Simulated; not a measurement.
# SbH3, PBE: a self-consistent calculation at fixed positions

Program: an electronic-structure code (development build), plane waves with its own PAW datasets. The system is an isolated atom, molecule or cluster in a periodic box.

## Input

Lengths are in Å, energies in eV and positions fractional. Keys for the starting density, mixing and convergence are left out.

```yaml
crystal:
  lattice:
    - [15.13512, 0.0, 0.0]
    - [0.0, 15.13512, 0.0]
    - [0.0, 0.0, 15.13512]
  atoms:
    - { symbol: Sb, position: [0.5, 0.5, 0.5] }
    - { symbol: H, position: [0.610027448, 0.5, 0.5] }
    - { symbol: H, position: [0.444986276, 0.595286565, 0.5] }
    - { symbol: H, position: [0.444986276, 0.404713435, 0.5] }
kpoints:
  mp_grid: { grid: [1, 1, 1], shift: [0.0, 0.0, 0.0] }
magnetization:
  spin_polarized: false
scf:
  occupations: { method: fermi_dirac }
  lower_state_search: "off"
hamiltonian:
  pseudopotentials: { kind: paw }
  xc: pbe
basis:
  ecutwfc: 420
```

## Result

- Free energy: -6529.0921 eV per cell, -1632.2730 eV per atom (its zero depends on the PAW datasets)
- Energy extrapolated to zero smearing: -6529.0920 eV per cell
- Valence electrons: 18
- k-points at the start of the run: 1
- Spin: not polarised

Electrons near each atom are the smooth valence density's integral over a sphere (radii in Å: Sb 1.40, H 0.66). The spheres may overlap, only waves up to 11 Å⁻¹ are summed, and the values aren't ionic charges.

| Atom | Electrons |
|---|---|
| Sb 1 | 13.42 |
| H 2 | 0.63 |
| H 3 | 0.63 |
| H 4 | 0.63 |

Long-wave Fourier components of the smooth valence density, as its integral over the cell times exp(-iG·r), in electrons:

| h k l | d, Å | Re | Im |
|---|---|---|---|
| 0 0 1 | 15.135 | -17.5 | 0.00 |
| 0 1 0 | 15.135 | -17.3 | 0.00 |
| 1 0 0 | 15.135 | -17.3 | -0.04 |
| 0 1 1 | 10.702 | 16.8 | 0.00 |
| 0 1 -1 | 10.702 | 16.8 | 0.00 |
| 1 0 1 | 10.702 | 16.8 | 0.04 |
| 1 0 -1 | 10.702 | 16.8 | 0.04 |
| 1 1 0 | 10.702 | 16.5 | -0.07 |
| 1 -1 0 | 10.702 | 16.5 | -0.07 |
| 1 1 1 | 8.738 | -16.1 | 0.07 |
| 1 1 -1 | 8.738 | -16.1 | 0.07 |
| 1 -1 1 | 8.738 | -16.1 | 0.07 |
| 1 -1 -1 | 8.738 | -16.1 | 0.07 |
| 0 0 2 | 7.568 | 16.1 | 0.00 |

This state isn't known to be the ground state.
